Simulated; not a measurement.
# MoCl6Rb2, a composed functional: a self-consistent calculation at fixed positions

Program: an electronic-structure code (development build), plane waves with its own PAW datasets. The cell is a known structure type with other elements put in, then strained and with its atoms displaced. It was generated, and needn't be a real material.

## Input

Lengths are in Å, energies in eV and positions fractional. Keys for the starting density, mixing and convergence are left out.

```yaml
crystal:
  lattice:
    - [0.085602, 5.121291, 5.027275]
    - [5.068083, 0.01055, 5.102327]
    - [5.055436, 5.183696, 0.023197]
  atoms:
    - { symbol: Mo, position: [0.007436, 0.993407, 0.995224] }
    - { symbol: Cl, position: [0.773537, 0.232261, 0.229895] }
    - { symbol: Cl, position: [0.231289, 0.78722, 0.224102] }
    - { symbol: Cl, position: [0.241145, 0.761235, 0.761289] }
    - { symbol: Cl, position: [0.769076, 0.234418, 0.76176] }
    - { symbol: Cl, position: [0.248358, 0.225852, 0.765072] }
    - { symbol: Cl, position: [0.761401, 0.778836, 0.23651] }
    - { symbol: Rb, position: [0.253532, 0.257765, 0.237315] }
    - { symbol: Rb, position: [0.74426, 0.743145, 0.765574] }
kpoints:
  mp_grid: { grid: [3, 3, 3], shift: [0.0, 0.0, 0.5] }
magnetization:
  spin_polarized: false
scf:
  occupations: { method: fermi_dirac, width: 0.0133 }
  lower_state_search: "off"
hamiltonian:
  pseudopotentials: { kind: paw }
  xc: { exchange: r2scan, correlation: pbe }
basis:
  ecutwfc: 500
```

## Result

- Free energy: -18038.7057 eV per cell, -2004.3006 eV per atom (its zero depends on the PAW datasets)
- Energy extrapolated to zero smearing: -18038.6996 eV per cell
- Valence electrons: 74
- k-points at the start of the run: 14
- Spin: not polarised

Electrons near each atom are the smooth valence density's integral over a sphere (radii in Å: Mo 1.40, Cl 1.28, Rb 1.40). The spheres may overlap, only waves up to 11 Å⁻¹ are summed, and the values aren't ionic charges.

| Atom | Electrons |
|---|---|
| Mo 1 | 12.60 |
| Cl 2 | 6.28 |
| Cl 3 | 6.30 |
| Cl 4 | 6.29 |
| Cl 5 | 6.27 |
| Cl 6 | 6.28 |
| Cl 7 | 6.30 |
| Rb 8 | 7.45 |
| Rb 9 | 7.45 |

Long-wave Fourier components of the smooth valence density, as its integral over the cell times exp(-iG·r), in electrons:

| h k l | d, Å | Re | Im |
|---|---|---|---|
| 1 1 1 | 5.904 | 14.6 | 0.17 |
| 0 1 0 | 5.887 | 15.9 | 0.27 |
| 0 0 1 | 5.865 | 16.4 | 0.44 |
| 1 0 0 | 5.771 | 14.1 | -0.58 |
| 1 0 1 | 5.147 | 9.33 | -1.24 |
| 1 1 0 | 5.052 | 9.22 | -0.67 |
| 0 1 1 | 5.018 | 9.12 | -0.06 |
| 0 1 -1 | 3.624 | 10.9 | 1.14 |
| 1 1 2 | 3.619 | 10.5 | -0.57 |
| 1 2 1 | 3.596 | 10.7 | 0.07 |
| 2 1 1 | 3.587 | 10.5 | 0.37 |
| 1 -1 0 | 3.567 | 10.6 | -0.81 |
| 1 0 -1 | 3.526 | 10.2 | -0.06 |
| 1 0 2 | 3.107 | 5.67 | -0.17 |

This state isn't known to be the ground state.
